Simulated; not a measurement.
# TlCs2F5Bi, PBE: a self-consistent calculation at fixed positions

Program: an electronic-structure code (development build), plane waves with its own PAW datasets. The cell is a crystal's, with a point defect. It was generated, and needn't be a real material.

## Input

Lengths are in Å, energies in eV and positions fractional. Keys for the starting density, mixing and convergence are left out.

```yaml
crystal:
  lattice:
    - [-0.041669, 4.815097, 4.805118]
    - [4.775108, -0.058374, 4.821822]
    - [4.906988, 4.963681, -0.190254]
  atoms:
    - { symbol: Tl, position: [0.503059, 0.495655, 0.503856] }
    - { symbol: Cs, position: [0.248355, 0.252534, 0.246269] }
    - { symbol: Cs, position: [0.750423, 0.744199, 0.756885] }
    - { symbol: F, position: [0.765234, 0.228259, 0.229811] }
    - { symbol: F, position: [0.234255, 0.773041, 0.220054] }
    - { symbol: F, position: [0.774304, 0.231166, 0.766542] }
    - { symbol: F, position: [0.234096, 0.22163, 0.765391] }
    - { symbol: F, position: [0.775529, 0.769956, 0.231197] }
    - { symbol: Bi, position: [0.003909, 0.00718, 0.991033] }
kpoints:
  mp_grid: { grid: [3, 3, 3], shift: [0.0, 0.5, 0.0] }
magnetization:
  spin_polarized: false
scf:
  occupations: { method: cold, width: 0.1388 }
  lower_state_search: "off"
hamiltonian:
  pseudopotentials: { kind: paw }
  xc: pbe
basis:
  ecutwfc: 420
```

## Result

- Free energy: -39229.6001 eV per cell, -4358.8445 eV per atom (its zero depends on the PAW datasets)
- Energy extrapolated to zero smearing: -39229.6006 eV per cell
- Valence electrons: 81
- k-points at the start of the run: 14
- Spin: not polarised

Electrons near each atom are the smooth valence density's integral over a sphere (radii in Å: Tl 1.40, Cs 1.40, F 0.96, Bi 1.40). The spheres may overlap, only waves up to 11 Å⁻¹ are summed, and the values aren't ionic charges.

| Atom | Electrons |
|---|---|
| Tl 1 | 11.15 |
| Cs 2 | 6.68 |
| Cs 3 | 6.68 |
| F 4 | 6.66 |
| F 5 | 6.67 |
| F 6 | 6.68 |
| F 7 | 6.68 |
| F 8 | 6.66 |
| Bi 9 | 12.70 |

Long-wave Fourier components of the smooth valence density, as its integral over the cell times exp(-iG·r), in electrons:

| h k l | d, Å | Re | Im |
|---|---|---|---|
| 0 0 1 | 5.834 | 6.06 | -5.56 |
| 0 1 0 | 5.628 | 5.72 | -7.25 |
| 1 0 0 | 5.605 | 5.50 | 6.35 |
| 1 1 1 | 5.541 | 6.49 | -6.41 |
| 1 0 1 | 4.915 | 16.9 | -0.25 |
| 1 1 0 | 4.903 | 16.9 | -1.05 |
| 0 1 1 | 4.859 | 29.4 | -0.65 |
| 0 1 -1 | 3.546 | 8.15 | 0.18 |
| 1 0 -1 | 3.513 | 19.4 | 0.36 |
| 1 1 2 | 3.486 | 19.4 | -1.96 |
| 1 -1 0 | 3.426 | 18.9 | 0.58 |
| 2 1 1 | 3.401 | 7.53 | 0.44 |
| 1 2 1 | 3.393 | 19.0 | -2.54 |
| 1 1 -1 | 3.024 | -1.50 | 4.10 |

This state isn't known to be the ground state.
